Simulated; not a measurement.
# N, PBE: a self-consistent calculation at fixed positions

Program: an electronic-structure code (development build), plane waves with its own PAW datasets. The system is an isolated atom, molecule or cluster in a periodic box.

## Input

Lengths are in Å, energies in eV and positions fractional. Keys for the starting density, mixing and convergence are left out.

```yaml
crystal:
  lattice:
    - [9.54982, 0.0, 0.0]
    - [0.0, 9.643114, 0.0]
    - [0.0, 0.0, 10.819081]
  atoms:
    - { symbol: "N", position: [0.866091, 0.476564, 0.70601] }
kpoints:
  mp_grid: { grid: [1, 1, 1], shift: [0.0, 0.0, 0.0] }
magnetization:
  spin_polarized: false
scf:
  occupations: { method: gaussian, width: 0.1302 }
  lower_state_search: "off"
hamiltonian:
  pseudopotentials: { kind: paw }
  xc: pbe
basis:
  ecutwfc: 420
```

## Result

- Free energy: -375.8298 eV per cell, -375.8298 eV per atom (its zero depends on the PAW datasets)
- Energy extrapolated to zero smearing: -375.7196 eV per cell
- Valence electrons: 5
- k-points at the start of the run: 1
- Spin: not polarised

Electrons near each atom are the smooth valence density's integral over a sphere (radii in Å: N 1.02). The spheres may overlap, only waves up to 11 Å⁻¹ are summed, and the values aren't ionic charges.

| Atom | Electrons |
|---|---|
| N 1 | 3.99 |

Long-wave Fourier components of the smooth valence density, as its integral over the cell times exp(-iG·r), in electrons:

| h k l | d, Å | Re | Im |
|---|---|---|---|
| 0 0 1 | 10.819 | -1.31 | 4.62 |
| 0 1 0 | 9.643 | -4.70 | -0.70 |
| 1 0 0 | 9.550 | 3.16 | 3.54 |
| 0 1 1 | 7.199 | 1.88 | -4.16 |
| 0 1 -1 | 7.199 | 0.59 | 4.53 |
| 1 0 1 | 7.160 | -4.10 | 2.00 |
| 1 0 -1 | 7.160 | 2.44 | -3.86 |
| 1 1 0 | 6.785 | -2.48 | -3.78 |
| 1 -1 0 | 6.785 | -3.47 | -2.89 |
| 1 1 1 | 5.748 | 4.15 | -1.31 |
| 1 1 -1 | 5.748 | -2.84 | 3.29 |
| 1 -1 1 | 5.748 | 3.59 | -2.46 |
| 1 -1 -1 | 5.748 | -1.76 | 3.97 |
| 0 0 2 | 5.410 | -3.64 | -2.24 |

This state isn't known to be the ground state.
